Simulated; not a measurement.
# Hg2P2S6, r2SCAN: a self-consistent calculation at fixed positions

Program: an electronic-structure code (development build), plane waves with its own PAW datasets. The cell is a known structure type with other elements put in, at an estimated volume, with no exact symmetry. It was generated, and needn't be a real material.

## Input

Lengths are in Å, energies in eV and positions fractional. Keys for the starting density, mixing and convergence are left out.

```yaml
crystal:
  lattice:
    - [3.0803861, 5.27384829, -0.0006367]
    - [-3.03581913, 5.24811833, -0.02248715]
    - [-3.02786731, 1.72685762, 6.46085621]
  atoms:
    - { symbol: Hg, position: [0.31968, 0.343029, 0.988754] }
    - { symbol: Hg, position: [0.668867, 0.656357, 0.007489] }
    - { symbol: P, position: [0.062185, 0.888058, 0.165578] }
    - { symbol: P, position: [0.935008, 0.120012, 0.821231] }
    - { symbol: S, position: [0.755101, 0.138062, 0.259412] }
    - { symbol: S, position: [0.088932, 0.507604, 0.260405] }
    - { symbol: S, position: [0.401082, 0.837008, 0.255776] }
    - { symbol: S, position: [0.234397, 0.863764, 0.746973] }
    - { symbol: S, position: [0.903062, 0.49291, 0.740368] }
    - { symbol: S, position: [0.607188, 0.160084, 0.740639] }
kpoints:
  mp_grid: { grid: [4, 4, 3], shift: [0.5, 0.5, 0.0] }
magnetization:
  spin_polarized: false
scf:
  occupations: { method: fermi_dirac }
  lower_state_search: "off"
hamiltonian:
  pseudopotentials: { kind: paw }
  xc: r2scan
basis:
  ecutwfc: 500
```

## Result

- Free energy: -34610.8861 eV per cell, -3461.0886 eV per atom (its zero depends on the PAW datasets)
- Energy extrapolated to zero smearing: -34610.8860 eV per cell
- Valence electrons: 86
- k-points at the start of the run: 24
- Spin: not polarised

Electrons near each atom are the smooth valence density's integral over a sphere (radii in Å: Hg 1.40, P 1.39, S 1.32). The spheres may overlap, only waves up to 11 Å⁻¹ are summed, and the values aren't ionic charges.

| Atom | Electrons |
|---|---|
| Hg 1 | 18.57 |
| Hg 2 | 18.58 |
| P 3 | 5.49 |
| P 4 | 5.80 |
| S 5 | 5.40 |
| S 6 | 5.45 |
| S 7 | 5.50 |
| S 8 | 5.53 |
| S 9 | 5.52 |
| S 10 | 5.55 |

Long-wave Fourier components of the smooth valence density, as the integral over the cell of the density times exp(-iG·r), in electrons:

| h k l | d, Å | Re | Im |
|---|---|---|---|
| 0 0 1 | 6.476 | 37.6 | 0.56 |
| 1 0 0 | 5.125 | -8.09 | -0.09 |
| 1 1 0 | 5.083 | -9.16 | -0.70 |
| 0 1 1 | 5.074 | -9.15 | 0.21 |
| 1 0 -1 | 4.649 | -10.4 | -1.09 |
| 0 1 0 | 4.647 | -11.7 | -0.14 |
| 1 1 1 | 4.617 | -11.0 | -0.54 |
| 1 0 1 | 3.590 | -12.1 | -0.45 |
| 1 1 -1 | 3.576 | -12.8 | -0.87 |
| 0 1 2 | 3.556 | -13.5 | -0.24 |
| 0 0 2 | 3.238 | 6.87 | 0.58 |
| 0 1 -1 | 3.139 | -17.1 | 0.24 |
| 1 0 -2 | 3.129 | -15.9 | -0.51 |
| 1 1 2 | 3.119 | -16.7 | -0.84 |

This state isn't known to be the ground state.
